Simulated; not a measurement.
# TlS2CrSe, HSE06: a self-consistent calculation at fixed positions

Program: an electronic-structure code (development build), plane waves with its own PAW datasets. The cell is a crystal's, with a point defect. It was generated, and needn't be a real material.

## Input

Lengths are in Å, energies in eV and positions fractional. Keys for the starting density, mixing and convergence are left out.

```yaml
crystal:
  lattice:
    - [3.768569, -0.035975, 0.089384]
    - [-1.91544, 3.247939, -0.053726]
    - [-1.710073, 1.073092, 7.701894]
  atoms:
    - { symbol: Tl, position: [0.18459, 0.84238, 0.494758] }
    - { symbol: S, position: [0.412331, 0.636815, 0.147639] }
    - { symbol: Cr, position: [0.005093, 0.008531, 0.005564], spin: 3.0 }
    - { symbol: S, position: [0.597645, 0.330479, 0.847911] }
    - { symbol: Se, position: [0.610461, 0.175907, 0.274367] }
kpoints:
  mp_grid: { grid: [3, 3, 1], shift: [0, 0, 0] }
magnetization:
  spin_polarized: true
scf:
  occupations: { method: fermi_dirac }
hamiltonian:
  pseudopotentials: { kind: paw }
  xc: hse06
basis:
  ecutwfc: 420
```

## Result

The hybrid ran on the mesh above. Its free energy and density were then corrected to a 6×6×3 mesh, by adding the change that a PBE run showed between the two meshes.

- Free energy: -22097.6936 eV per cell, -4419.5387 eV per atom (its zero depends on the PAW datasets)
- Valence electrons: 55
- k-points at the start of the run: 5
- Spin: collinear
- Total spin moment of the cell: about 3.5 μB

Electrons near each atom are the smooth valence density's integral over a sphere (radii in Å: Tl 1.40, S 1.32, Cr 1.40, Se 1.40). The spheres may overlap, only waves up to 11 Å⁻¹ are summed, and the values aren't ionic charges. The spin moments are the program's own, from other spheres that don't overlap.

| Atom | Electrons | Spin moment, μB |
|---|---|---|
| Tl 1 | 11.44 | 0.00 |
| S 2 | 5.84 | -0.03 |
| Cr 3 | 13.42 | 3.04 |
| S 4 | 5.33 | -0.12 |
| Se 5 | 15.70 | 0.06 |

Long-wave Fourier components of the smooth valence density, as its integral over the cell times exp(-iG·r), in electrons:

| h k l | d, Å | Re | Im |
|---|---|---|---|
| 0 0 1 | 7.743 | 5.36 | -15.4 |
| 0 0 2 | 3.872 | 5.22 | 3.57 |
| 1 -1 -1 | 3.228 | 15.5 | -2.26 |
| 1 0 0 | 3.212 | -0.79 | 0.37 |
| 0 1 0 | 3.201 | 15.5 | -4.81 |
| 1 -1 0 | 3.193 | -4.50 | -10.6 |
| 0 1 1 | 3.107 | -2.96 | -10.2 |
| 1 0 -1 | 3.078 | 0.91 | -2.80 |
| 1 0 1 | 2.867 | 9.51 | 12.4 |
| 0 1 -1 | 2.828 | 9.14 | 0.18 |
| 1 -1 -2 | 2.804 | 8.50 | 3.30 |
| 1 -1 1 | 2.736 | 13.1 | 14.7 |
| 0 1 2 | 2.646 | 13.8 | 14.5 |
| 1 0 -2 | 2.604 | 22.5 | -8.88 |

This state isn't known to be the ground state. A hybrid can settle in a wrong state on a partly filled d or f shell, so these values are doubtful.
